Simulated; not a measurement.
# N4S4Sr2C12Sc6Rh2, PBE: a self-consistent calculation at fixed positions

Program: an electronic-structure code (development build), plane waves with its own PAW datasets. The cell is a stack of two films. It was generated, and needn't be a real material.

## Input

Lengths are in Å, energies in eV and positions fractional. Keys for the starting density, mixing and convergence are left out.

```yaml
crystal:
  lattice:
    - [5.830099, -0.081932, -0.309299]
    - [-0.437693, -8.321357, 0.053974]
    - [-0.5571, -0.031264, 10.37222]
  atoms:
    - { symbol: "N", position: [0.777941, 0.939807, 0.325523] }
    - { symbol: "N", position: [0.959843, 0.544275, 0.370556] }
    - { symbol: "N", position: [0.210279, 0.03501, 0.132771] }
    - { symbol: "N", position: [0.046416, 0.438862, 0.072154] }
    - { symbol: S, position: [0.361138, 0.83295, 0.414361] }
    - { symbol: S, position: [0.547067, 0.665145, 0.087963] }
    - { symbol: S, position: [0.620096, 0.165289, 0.032481] }
    - { symbol: S, position: [0.434534, 0.336252, 0.363835] }
    - { symbol: Sr, position: [0.074371, 0.729157, 0.182739] }
    - { symbol: Sr, position: [0.9396, 0.23824, 0.275704] }
    - { symbol: C, position: [0.607815, 0.884809, 0.360916] }
    - { symbol: C, position: [0.938766, 0.602836, 0.481289] }
    - { symbol: C, position: [0.381015, 0.086603, 0.092472] }
    - { symbol: C, position: [0.46236, 0.401206, 0.5081] }
    - { symbol: C, position: [0.410791, 0.453825, 0.637094] }
    - { symbol: C, position: [0.620763, 0.515336, 0.69745] }
    - { symbol: C, position: [0.064511, 0.23905, 0.872491] }
    - { symbol: C, position: [0.844639, 0.180708, 0.810905] }
    - { symbol: Sc, position: [0.668426, 0.64181, 0.898705] }
    - { symbol: Sc, position: [0.768864, 0.075894, 0.612806] }
    - { symbol: Sc, position: [0.09733, 0.975118, 0.857629] }
    - { symbol: Sc, position: [0.377964, 0.747245, 0.648562] }
    - { symbol: C, position: [0.152953, 0.962221, 0.641563] }
    - { symbol: C, position: [0.378729, 0.013531, 0.691396] }
    - { symbol: C, position: [0.313409, 0.747743, 0.882705] }
    - { symbol: C, position: [0.083949, 0.66466, 0.827901] }
    - { symbol: Rh, position: [0.593011, 0.951993, 0.853523] }
    - { symbol: Rh, position: [0.892179, 0.753034, 0.665192] }
    - { symbol: Sc, position: [0.469061, 0.272887, 0.798618] }
    - { symbol: Sc, position: [0.9935, 0.408874, 0.713226] }
kpoints:
  mp_grid: { grid: [3, 2, 2], shift: [0.0, 0.0, 0.5] }
magnetization:
  spin_polarized: false
scf:
  occupations: { method: fermi_dirac }
  lower_state_search: "off"
hamiltonian:
  pseudopotentials: { kind: paw }
  xc: pbe
basis:
  ecutwfc: 420
```

## Result

- Free energy: -40859.2051 eV per cell, -1361.9735 eV per atom (its zero depends on the PAW datasets)
- Energy extrapolated to zero smearing: -40858.9729 eV per cell
- Valence electrons: 212
- k-points at the start of the run: 6
- Spin: not polarised

Electrons near each atom are the smooth valence density's integral over a sphere (radii in Å: N 1.02, S 1.32, Sr 1.40, C 1.06, Sc 1.40, Rh 1.40). The spheres may overlap, only waves up to 11 Å⁻¹ are summed, and the values aren't ionic charges.

| Atom | Electrons |
|---|---|
| N 1 | 5.32 |
| N 2 | 5.09 |
| N 3 | 5.29 |
| N 4 | 4.30 |
| S 5 | 5.75 |
| S 6 | 5.36 |
| S 7 | 5.63 |
| S 8 | 5.72 |
| Sr 9 | 8.02 |
| Sr 10 | 7.99 |
| C 11 | 4.85 |
| C 12 | 4.11 |
| C 13 | 4.72 |
| C 14 | 4.09 |
| C 15 | 4.39 |
| C 16 | 4.07 |
| C 17 | 3.92 |
| C 18 | 4.07 |
| Sc 19 | 9.95 |
| Sc 20 | 9.56 |
| Sc 21 | 9.82 |
| Sc 22 | 9.79 |
| C 23 | 4.01 |
| C 24 | 4.10 |
| C 25 | 3.79 |
| C 26 | 3.77 |
| Rh 27 | 16.39 |
| Rh 28 | 16.30 |
| Sc 29 | 9.68 |
| Sc 30 | 9.68 |

Long-wave Fourier components of the smooth valence density, as its integral over the cell times exp(-iG·r), in electrons:

| h k l | d, Å | Re | Im |
|---|---|---|---|
| 0 0 1 | 10.328 | 3.82 | 54.2 |
| 0 1 0 | 8.326 | 17.0 | 20.8 |
| 0 1 1 | 6.508 | -0.26 | 3.02 |
| 0 1 -1 | 6.456 | 21.2 | -14.0 |
| 1 0 0 | 5.802 | 1.49 | 12.1 |
| 1 0 -1 | 5.304 | 2.64 | 5.26 |
| 0 0 2 | 5.164 | -34.5 | 3.09 |
| 1 -1 0 | 4.846 | -10.3 | -0.34 |
| 1 0 1 | 4.844 | -16.3 | -13.1 |
| 1 1 0 | 4.678 | -12.2 | 4.41 |
| 1 -1 -1 | 4.554 | -3.01 | -5.46 |
| 0 1 2 | 4.405 | 1.95 | 11.7 |
| 1 1 -1 | 4.397 | -2.92 | -11.7 |
| 0 1 -2 | 4.372 | -13.2 | -7.31 |

This state isn't known to be the ground state.
